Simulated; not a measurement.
# Ba2CuO3, a composed functional: a self-consistent calculation at fixed positions

Program: an electronic-structure code (development build), plane waves with its own PAW datasets. The cell is a known structure type with other elements put in, at an estimated volume. It was generated, and needn't be a real material.

## Input

Lengths are in Å, energies in eV and positions fractional. Keys for the starting density, mixing and convergence are left out.

```yaml
crystal:
  lattice:
    - [0.0, 0.0, 3.84177]
    - [0.0, -4.085924, 0.0]
    - [6.677181, 2.042962, -1.920885]
  atoms:
    - { symbol: Ba, position: [0.3539, 0.3539, 0.7078] }
    - { symbol: Ba, position: [0.6461, 0.6461, 0.2922] }
    - { symbol: Cu, position: [0.0, 0.0, 0.0], spin: 1.0 }
    - { symbol: O, position: [0.0, 0.5, 0.0] }
    - { symbol: O, position: [0.1519, 0.1519, 0.3038] }
    - { symbol: O, position: [0.8481, 0.8481, 0.6962] }
kpoints:
  mp_grid: { grid: [5, 5, 3], shift: [0, 0, 0] }
magnetization:
  spin_polarized: true
scf:
  occupations: { method: fermi_dirac }
hamiltonian:
  pseudopotentials: { kind: paw }
  xc:
    exchange: pbe
    correlation: pbe
    exx: { coeff: 0.276, omega: 0.255 }
basis:
  ecutwfc: 420
```

## Result

- Free energy: -20239.5090 eV per cell, -3373.2515 eV per atom (its zero depends on the PAW datasets)
- Energy extrapolated to zero smearing: -20239.5090 eV per cell
- Valence electrons: 57
- k-points at the start of the run: 38
- Spin: collinear
- Total spin moment of the cell: about 1.0 μB

Electrons near each atom are the smooth valence density's integral over a sphere (radii in Å: Ba 1.40, Cu 1.40, O 0.95). The spheres may overlap, only waves up to 11 Å⁻¹ are summed, and the values aren't ionic charges. The spin moments are the program's own, from other spheres that don't overlap.

| Atom | Electrons | Spin moment, μB |
|---|---|---|
| Ba 1 | 7.39 | 0.00 |
| Ba 2 | 7.39 | 0.00 |
| Cu 3 | 18.66 | 0.69 |
| O 4 | 5.68 | 0.15 |
| O 5 | 5.64 | 0.09 |
| O 6 | 5.64 | 0.09 |

Long-wave Fourier components of the smooth valence density, as its integral over the cell times exp(-iG·r), in electrons:

| h k l | d, Å | Re | Im |
|---|---|---|---|
| 0 0 1 | 6.677 | 15.6 | 0.00 |
| 0 1 0 | 3.907 | 10.4 | 0.00 |
| 0 1 -1 | 3.907 | 10.4 | 0.00 |
| 1 0 0 | 3.692 | 21.0 | 0.00 |
| 1 0 -1 | 3.692 | 21.0 | 0.00 |
| 0 0 2 | 3.339 | 4.95 | 0.00 |
| 0 1 1 | 3.010 | 7.36 | 0.00 |
| 0 1 -2 | 3.010 | 7.36 | 0.00 |
| 1 0 1 | 2.908 | 16.1 | 0.00 |
| 1 0 -2 | 2.908 | 16.1 | 0.00 |
| 1 1 -1 | 2.799 | 24.5 | 0.00 |
| 1 -1 0 | 2.799 | 24.5 | 0.00 |
| 1 1 0 | 2.581 | 5.30 | 0.00 |
| 1 1 -2 | 2.581 | 5.30 | 0.00 |

This state isn't known to be the ground state.
